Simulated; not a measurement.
# Sb3Ti2Cu, a composed functional: a self-consistent calculation at fixed positions

Program: an electronic-structure code (development build), plane waves with its own PAW datasets. The cell is strained, with displaced atoms. It was generated, and needn't be a real material.

## Input

Lengths are in Å, energies in eV and positions fractional. Keys for the starting density, mixing and convergence are left out.

```yaml
crystal:
  lattice:
    - [3.783924, 0.090214, -0.039814]
    - [0.090214, 3.740397, 0.023742]
    - [-0.087715, 0.052307, 8.71266]
  atoms:
    - { symbol: Sb, position: [0.991934, 0.493476, 0.374352] }
    - { symbol: Sb, position: [0.518819, 0.979614, 0.616977] }
    - { symbol: Ti, position: [0.014578, 0.509039, 0.735173] }
    - { symbol: Ti, position: [0.52349, 0.024712, 0.267028] }
    - { symbol: Sb, position: [0.520098, 0.487102, 0.006859] }
    - { symbol: Cu, position: [0.018605, 0.98836, 0.000589] }
kpoints:
  mp_grid: { grid: [5, 5, 2], shift: [0.0, 0.0, 0.0] }
magnetization:
  spin_polarized: false
scf:
  occupations: { method: fermi_dirac, width: 0.124 }
  lower_state_search: "off"
hamiltonian:
  pseudopotentials: { kind: paw }
  xc: { exchange: { b88: 0.88, rpbe: 0.12 }, correlation: pbe }
basis:
  ecutwfc: 420
```

## Result

- Free energy: -31156.1898 eV per cell, -5192.6983 eV per atom (its zero depends on the PAW datasets)
- Energy extrapolated to zero smearing: -31156.0696 eV per cell
- Valence electrons: 88
- k-points at the start of the run: 26
- Spin: not polarised

Electrons near each atom are the smooth valence density's integral over a sphere (radii in Å: Sb 1.40, Ti 1.40, Cu 1.40). The spheres may overlap, only waves up to 11 Å⁻¹ are summed, and the values aren't ionic charges.

| Atom | Electrons |
|---|---|
| Sb 1 | 13.23 |
| Sb 2 | 13.21 |
| Ti 3 | 10.75 |
| Ti 4 | 10.85 |
| Sb 5 | 13.27 |
| Cu 6 | 18.60 |

Long-wave Fourier components of the smooth valence density, as its integral over the cell times exp(-iG·r), in electrons:

| h k l | d, Å | Re | Im |
|---|---|---|---|
| 0 0 1 | 8.711 | 9.87 | -1.20 |
| 0 0 2 | 4.355 | 10.9 | -0.79 |
| 1 0 0 | 3.780 | 5.47 | 1.73 |
| 0 1 0 | 3.737 | 5.28 | 0.38 |
| 1 0 -1 | 3.495 | 4.39 | -4.51 |
| 0 1 1 | 3.451 | 2.22 | -2.16 |
| 1 0 1 | 3.441 | 7.49 | 0.80 |
| 0 1 -1 | 3.418 | 8.01 | 1.67 |
| 0 0 3 | 2.904 | 38.5 | -0.43 |
| 1 0 -2 | 2.885 | 4.41 | -15.8 |
| 0 1 2 | 2.855 | 8.46 | -12.4 |
| 1 0 2 | 2.825 | 5.04 | 13.7 |
| 0 1 -2 | 2.818 | 5.09 | 14.5 |
| 1 1 0 | 2.724 | -7.22 | 1.23 |

This state isn't known to be the ground state.
